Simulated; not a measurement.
# BSiAsO3Li, PBE: a self-consistent calculation at fixed positions

Program: an electronic-structure code (development build), plane waves with its own PAW datasets. The cell is a crystal's, with a point defect. It was generated, and needn't be a real material.

## Input

Lengths are in Å, energies in eV and positions fractional. Keys for the starting density, mixing and convergence are left out.

```yaml
crystal:
  lattice:
    - [-3.466821, 3.490621, -0.025239]
    - [-0.007753, 3.45556, 3.634695]
    - [3.390709, 3.414437, 0.030843]
  atoms:
    - { symbol: B, position: [0.251229, 0.482782, 0.249475] }
    - { symbol: Si, position: [0.74174, 0.485009, 0.767512] }
    - { symbol: As, position: [0.600117, 0.259958, 0.089601] }
    - { symbol: O, position: [0.095428, 0.259772, 0.627266] }
    - { symbol: O, position: [0.838607, 0.786405, 0.8592] }
    - { symbol: O, position: [0.38554, 0.721243, 0.378159] }
    - { symbol: Li, position: [0.026221, 0.934401, 0.062073] }
kpoints:
  mp_grid: { grid: [5, 5, 5], shift: [0.5, 0.5, 0.5] }
magnetization:
  spin_polarized: false
scf:
  occupations: { method: fermi_dirac, width: 0.0123 }
  lower_state_search: "off"
hamiltonian:
  pseudopotentials: { kind: paw }
  xc: pbe
basis:
  ecutwfc: 420
```

## Result

- Free energy: -7543.8975 eV per cell, -1077.6996 eV per atom (its zero depends on the PAW datasets)
- Energy extrapolated to zero smearing: -7543.8963 eV per cell
- Valence electrons: 43
- k-points at the start of the run: 63
- Spin: not polarised

Electrons near each atom are the smooth valence density's integral over a sphere (radii in Å: B 1.15, Si 1.40, As 1.40, O 0.95, Li 1.40). The spheres may overlap, only waves up to 11 Å⁻¹ are summed, and the values aren't ionic charges.

| Atom | Electrons |
|---|---|
| B 1 | 2.49 |
| Si 2 | 4.88 |
| As 3 | 14.82 |
| O 4 | 5.53 |
| O 5 | 5.47 |
| O 6 | 5.54 |
| Li 7 | 5.12 |

Long-wave Fourier components of the smooth valence density, as its integral over the cell times exp(-iG·r), in electrons:

| h k l | d, Å | Re | Im |
|---|---|---|---|
| 1 0 0 | 4.093 | -4.40 | 4.77 |
| 1 1 0 | 4.053 | 7.16 | 5.93 |
| 0 1 1 | 4.035 | 0.00 | -5.15 |
| 0 0 1 | 3.987 | 8.25 | -2.95 |
| 0 1 0 | 3.631 | -1.84 | -5.95 |
| 1 1 1 | 3.452 | 10.3 | 2.89 |
| 1 0 -1 | 3.428 | -1.64 | 0.91 |
| 1 -1 -1 | 2.514 | 1.79 | -20.1 |
| 1 2 1 | 2.504 | 3.22 | -19.9 |
| 1 0 1 | 2.500 | -4.79 | 18.7 |
| 1 1 -1 | 2.472 | 0.68 | 20.6 |
| 2 1 0 | 2.460 | -16.7 | -3.97 |
| 0 1 2 | 2.406 | -16.4 | -3.92 |
| 1 -1 0 | 2.181 | 0.26 | -2.58 |

This state isn't known to be the ground state.
